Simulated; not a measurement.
# Li2O4V2, r2SCAN +U: a self-consistent calculation at fixed positions

Program: an electronic-structure code (development build), plane waves with its own PAW datasets. The cell is a known structure type with other elements put in, at an estimated volume. It was generated, and needn't be a real material.

## Input

Lengths are in Å, energies in eV and positions fractional. Keys for the starting density, mixing and convergence are left out.

```yaml
crystal:
  lattice:
    - [5.7448978, 0.0, 0.0]
    - [-1.43622395, 2.48761589, 0.0]
    - [0.0, -1.65840727, 4.80039552]
  atoms:
    - { symbol: Li, position: [0.0, 0.0, 0.0] }
    - { symbol: Li, position: [0.5, 0.0, 0.0] }
    - { symbol: O, position: [0.117, 0.468, 0.702] }
    - { symbol: O, position: [0.617, 0.468, 0.702] }
    - { symbol: O, position: [0.383, 0.532, 0.298] }
    - { symbol: O, position: [0.883, 0.532, 0.298] }
    - { symbol: V, position: [0.25, 0.0, 0.5], spin: 2.0 }
    - { symbol: V, position: [0.75, 0.0, 0.5], spin: -2.0 }
kpoints:
  mp_grid: { grid: [4, 8, 4], shift: [0.5, 0.5, 0.0] }
magnetization:
  spin_polarized: true
scf:
  occupations: { method: fermi_dirac }
hamiltonian:
  pseudopotentials: { kind: paw }
  xc: r2scan
  hubbard:
    projectors: all-electron-ortho-atomic
    sites: [{ species: V, l: d, u_eff: 1.67 }]
basis:
  ecutwfc: 500
```

## Result

- Free energy: -8525.2931 eV per cell, -1065.6616 eV per atom (its zero depends on the PAW datasets)
- Energy extrapolated to zero smearing: -8525.2928 eV per cell
- Valence electrons: 56
- k-points at the start of the run: 64
- Spin: collinear
- Total spin moment of the cell: about 0.0 μB

Electrons near each atom are the smooth valence density's integral over a sphere (radii in Å: Li 1.40, O 0.95, V 1.40). The spheres may overlap, only waves up to 11 Å⁻¹ are summed, and the values aren't ionic charges. The spin moments are the program's own, from other spheres that don't overlap.

| Atom | Electrons | Spin moment, μB |
|---|---|---|
| Li 1 | 3.12 | 0.00 |
| Li 2 | 3.12 | 0.00 |
| O 3 | 5.91 | 0.00 |
| O 4 | 5.91 | 0.00 |
| O 5 | 5.91 | 0.00 |
| O 6 | 5.91 | 0.00 |
| V 7 | 13.72 | 1.42 |
| V 8 | 13.72 | -1.42 |

Long-wave Fourier components of the smooth valence density, as its integral over the cell times exp(-iG·r), in electrons:

| h k l | d, Å | Re | Im |
|---|---|---|---|
| 0 0 1 | 4.800 | -22.9 | 0.00 |
| 0 1 -1 | 2.451 | -9.22 | 0.00 |
| 2 -1 0 | 2.451 | -9.22 | 0.00 |
| 2 0 0 | 2.451 | -9.13 | 0.00 |
| 0 0 2 | 2.400 | 4.69 | 0.00 |
| 0 1 0 | 2.351 | 2.21 | 0.00 |
| 2 -1 1 | 2.351 | 2.21 | 0.00 |
| 2 0 -1 | 2.351 | 2.20 | 0.00 |
| 2 0 1 | 2.047 | 26.4 | 0.00 |
| 2 -1 -1 | 2.047 | 26.7 | 0.00 |
| 0 1 -2 | 2.047 | 26.7 | 0.00 |
| 2 -1 2 | 1.883 | -2.49 | 0.00 |
| 0 1 1 | 1.883 | -2.49 | 0.00 |
| 2 0 -2 | 1.883 | -2.50 | 0.00 |

This state isn't known to be the ground state.
